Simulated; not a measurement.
# Tl3Pt3, a composed functional: a self-consistent calculation at fixed positions

Program: an electronic-structure code (development build), plane waves with its own PAW datasets. The cell is disordered. It was generated, and needn't be a real material.

## Input

Lengths are in Å, energies in eV and positions fractional. Keys for the starting density, mixing and convergence are left out.

```yaml
crystal:
  lattice:
    - [4.972579, 0.679939, -0.314261]
    - [0.285741, 5.748599, -1.259761]
    - [0.885784, -0.303712, 5.091335]
  atoms:
    - { symbol: Tl, position: [0.728628, 0.790233, 0.604703] }
    - { symbol: Tl, position: [0.150602, 0.072703, 0.79036] }
    - { symbol: Tl, position: [0.308188, 0.515505, 0.427604] }
    - { symbol: Pt, position: [0.869385, 0.251989, 0.393667] }
    - { symbol: Pt, position: [0.025089, 0.703822, 0.036966] }
    - { symbol: Pt, position: [0.462856, 0.990343, 0.213968] }
kpoints:
  mp_grid: { grid: [4, 3, 4], shift: [0.0, 0.5, 0.0] }
magnetization:
  spin_polarized: false
scf:
  occupations: { method: fermi_dirac }
  lower_state_search: "off"
hamiltonian:
  pseudopotentials: { kind: paw }
  xc: { exchange: { rpw86: 0.23, pbe: 0.77 }, correlation: lyp }
basis:
  ecutwfc: 420
```

## Result

- Free energy: -71923.3248 eV per cell, -11987.2208 eV per atom (its zero depends on the PAW datasets)
- Energy extrapolated to zero smearing: -71923.2660 eV per cell
- Valence electrons: 93
- k-points at the start of the run: 26
- Spin: not polarised

Electrons near each atom are the smooth valence density's integral over a sphere (radii in Å: Tl 1.40, Pt 1.40). The spheres may overlap, only waves up to 11 Å⁻¹ are summed, and the values aren't ionic charges.

| Atom | Electrons |
|---|---|
| Tl 1 | 11.38 |
| Tl 2 | 11.32 |
| Tl 3 | 11.34 |
| Pt 4 | 16.79 |
| Pt 5 | 16.77 |
| Pt 6 | 16.80 |

Long-wave Fourier components of the smooth valence density, as its integral over the cell times exp(-iG·r), in electrons:

| h k l | d, Å | Re | Im |
|---|---|---|---|
| 0 1 0 | 5.541 | 12.3 | 6.82 |
| 0 0 1 | 4.937 | -8.22 | -15.6 |
| 1 0 0 | 4.872 | 11.2 | -2.39 |
| 0 1 -1 | 4.354 | 13.8 | 14.3 |
| 1 1 0 | 4.159 | -8.43 | 0.36 |
| 1 0 1 | 3.779 | 8.07 | -2.06 |
| 1 1 -1 | 3.312 | -11.5 | 7.16 |
| 1 -1 0 | 3.304 | -9.79 | 1.85 |
| 0 1 1 | 3.254 | 1.48 | 13.4 |
| 1 0 -1 | 3.222 | 6.17 | -18.3 |
| 1 -1 1 | 3.184 | -0.95 | 1.00 |
| 1 1 1 | 3.063 | -3.42 | 9.13 |
| 0 2 -1 | 2.778 | -0.78 | -3.94 |
| 0 2 0 | 2.770 | -3.96 | -7.19 |

This state isn't known to be the ground state.
